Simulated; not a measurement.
# SrCoO3, HSE06: a self-consistent calculation at fixed positions

Program: an electronic-structure code (development build), plane waves with its own PAW datasets. The cell matches entry 1551939 of the Crystallography Open Database, at 1.011 times its volume per atom.

## Input

Lengths are in Å, energies in eV and positions fractional. Keys for the starting density, mixing and convergence are left out.

```yaml
crystal:
  lattice:
    - [3.8426603, 0.0, 0.0]
    - [0.0, 3.8426603, 0.0]
    - [0.0, 0.0, 3.8426603]
  atoms:
    - { symbol: Sr, position: [0.0, 0.0, 0.0] }
    - { symbol: Co, position: [0.5, 0.5, 0.5], spin: 3.0 }
    - { symbol: O, position: [0.5, 0.5, 0.0] }
    - { symbol: O, position: [0.0, 0.5, 0.5] }
    - { symbol: O, position: [0.5, 0.0, 0.5] }
kpoints:
  mp_grid: { grid: [3, 3, 3], shift: [0, 0, 0] }
magnetization:
  spin_polarized: true
scf:
  occupations: { method: fermi_dirac }
hamiltonian:
  pseudopotentials: { kind: paw }
  xc: hse06
basis:
  ecutwfc: 420
```

## Result

The hybrid ran on the mesh above. Its free energy and density were then corrected to a 5×5×5 mesh, by adding the change that a PBE run showed between the two meshes.

- Free energy: -10373.5667 eV per cell, -2074.7133 eV per atom (its zero depends on the PAW datasets)
- Valence electrons: 45
- Spin: collinear
- Total spin moment of the cell: about 2.9 μB

Electrons near each atom are the smooth valence density's integral over a sphere (radii in Å: Sr 1.40, Co 1.39, O 0.95). The spheres may overlap, only waves up to 11 Å⁻¹ are summed, and the values aren't ionic charges. The spin moments are the program's own, from other spheres that don't overlap.

| Atom | Electrons | Spin moment, μB |
|---|---|---|
| Sr 1 | 7.99 | 0.00 |
| Co 2 | 17.47 | 2.64 |
| O 3 | 5.69 | 0.04 |
| O 4 | 5.69 | 0.04 |
| O 5 | 5.69 | 0.04 |

Long-wave Fourier components of the smooth valence density, as its integral over the cell times exp(-iG·r), in electrons:

| h k l | d, Å | Re | Im |
|---|---|---|---|
| 0 0 1 | 3.843 | -12.7 | 0.00 |
| 0 1 0 | 3.843 | -12.7 | 0.00 |
| 1 0 0 | 3.843 | -12.7 | 0.00 |
| 0 1 1 | 2.717 | 11.4 | 0.00 |
| 0 1 -1 | 2.717 | 11.5 | 0.00 |
| 1 0 1 | 2.717 | 11.5 | 0.00 |
| 1 0 -1 | 2.717 | 11.4 | 0.00 |
| 1 1 0 | 2.717 | 11.5 | 0.00 |
| 1 -1 0 | 2.717 | 11.4 | 0.00 |
| 1 1 1 | 2.219 | 3.02 | 0.00 |
| 1 1 -1 | 2.219 | 3.02 | 0.00 |
| 1 -1 1 | 2.219 | 3.02 | 0.00 |
| 1 -1 -1 | 2.219 | 3.08 | 0.00 |
| 0 0 2 | 1.921 | 19.7 | 0.00 |

This state isn't known to be the ground state. A hybrid can settle in a wrong state on a partly filled d or f shell, so these values are doubtful.
